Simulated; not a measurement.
# Ba4Ni4Cl16F, a composed functional: a self-consistent calculation at fixed positions

Program: an electronic-structure code (development build), plane waves with its own PAW datasets. The cell is a crystal's, with a point defect. It was generated, and needn't be a real material.

## Input

Lengths are in Å, energies in eV and positions fractional. Keys for the starting density, mixing and convergence are left out.

```yaml
crystal:
  lattice:
    - [4.978425, -0.309117, 7.076366]
    - [2.786174, -8.640467, 0.173003]
    - [5.061445, -0.007961, -7.135818]
  atoms:
    - { symbol: Ba, position: [0.466623, 0.7025, 0.715657] }
    - { symbol: Ba, position: [0.957848, 0.683887, 0.183962] }
    - { symbol: Ba, position: [0.04523, 0.29975, 0.790105] }
    - { symbol: Ba, position: [0.555833, 0.284337, 0.300349] }
    - { symbol: Ni, position: [0.072825, 0.170228, 0.364183] }
    - { symbol: Ni, position: [0.557653, 0.192185, 0.854754] }
    - { symbol: Ni, position: [0.429628, 0.817451, 0.198992] }
    - { symbol: Ni, position: [0.898989, 0.843174, 0.690618] }
    - { symbol: Cl, position: [0.4422, 0.379675, 0.905161] }
    - { symbol: Cl, position: [0.906736, 0.409138, 0.377572] }
    - { symbol: Cl, position: [0.385184, 0.583051, 0.363999] }
    - { symbol: Cl, position: [0.859492, 0.618374, 0.866619] }
    - { symbol: Cl, position: [0.17773, 0.347748, 0.171283] }
    - { symbol: Cl, position: [0.676291, 0.325795, 0.677356] }
    - { symbol: Cl, position: [0.066391, 0.653058, 0.59461] }
    - { symbol: Cl, position: [0.571802, 0.673843, 0.082019] }
    - { symbol: Cl, position: [0.202889, 0.966382, 0.295136] }
    - { symbol: Cl, position: [0.706939, 0.918518, 0.820034] }
    - { symbol: Cl, position: [0.460843, 0.036252, 0.062758] }
    - { symbol: Cl, position: [0.968451, 0.053709, 0.537407] }
    - { symbol: Cl, position: [0.332868, 0.178332, 0.602912] }
    - { symbol: Cl, position: [0.824748, 0.139862, 0.102562] }
    - { symbol: Cl, position: [0.154636, 0.855603, 0.932738] }
    - { symbol: Cl, position: [0.641592, 0.829219, 0.445422] }
    - { symbol: F, position: [0.743996, 0.619109, 0.536021] }
kpoints:
  mp_grid: { grid: [3, 2, 3], shift: [0.0, 0.5, 0.0] }
magnetization:
  spin_polarized: false
scf:
  occupations: { method: fermi_dirac }
  lower_state_search: "off"
hamiltonian:
  pseudopotentials: { kind: paw }
  xc:
    exchange: { pbe: { weight: 1.0, kappa: 0.839, mu: 0.2041 } }
    correlation: pbesol
basis:
  ecutwfc: 420
```

## Result

- Free energy: -65247.7496 eV per cell, -2609.9100 eV per atom (its zero depends on the PAW datasets)
- Energy extrapolated to zero smearing: -65247.5284 eV per cell
- Valence electrons: 231
- k-points at the start of the run: 9
- Spin: not polarised

Electrons near each atom are the smooth valence density's integral over a sphere (radii in Å: Ba 1.40, Ni 1.38, Cl 1.28, F 0.96). The spheres may overlap, only waves up to 11 Å⁻¹ are summed, and the values aren't ionic charges.

| Atom | Electrons |
|---|---|
| Ba 1 | 7.30 |
| Ba 2 | 7.33 |
| Ba 3 | 7.29 |
| Ba 4 | 7.31 |
| Ni 5 | 17.43 |
| Ni 6 | 17.69 |
| Ni 7 | 17.47 |
| Ni 8 | 17.24 |
| Cl 9 | 6.45 |
| Cl 10 | 6.24 |
| Cl 11 | 6.22 |
| Cl 12 | 6.30 |
| Cl 13 | 6.22 |
| Cl 14 | 6.24 |
| Cl 15 | 6.20 |
| Cl 16 | 6.30 |
| Cl 17 | 6.23 |
| Cl 18 | 6.23 |
| Cl 19 | 6.22 |
| Cl 20 | 6.25 |
| Cl 21 | 6.19 |
| Cl 22 | 6.17 |
| Cl 23 | 6.16 |
| Cl 24 | 6.28 |
| F 25 | 6.64 |

Long-wave Fourier components of the smooth valence density, as its integral over the cell times exp(-iG·r), in electrons:

| h k l | d, Å | Re | Im |
|---|---|---|---|
| 0 1 0 | 8.542 | 20.1 | 3.50 |
| 0 0 1 | 7.964 | -5.41 | 1.26 |
| 1 0 0 | 7.781 | -4.20 | 10.7 |
| 1 0 -1 | 7.101 | 0.54 | -5.28 |
| 1 1 0 | 6.876 | -7.56 | -6.29 |
| 0 1 1 | 6.766 | 3.23 | -1.63 |
| 1 1 -1 | 5.582 | 49.0 | 21.3 |
| 1 -1 -1 | 5.347 | -54.9 | -18.1 |
| 0 1 -1 | 5.191 | 4.25 | -0.49 |
| 1 -1 0 | 5.045 | 12.0 | -3.70 |
| 1 1 1 | 4.895 | -52.7 | 13.0 |
| 1 0 1 | 4.728 | -60.0 | 1.23 |
| 1 2 0 | 4.336 | 14.3 | -6.65 |
| 1 0 -2 | 4.276 | -1.35 | 6.63 |

This state isn't known to be the ground state.
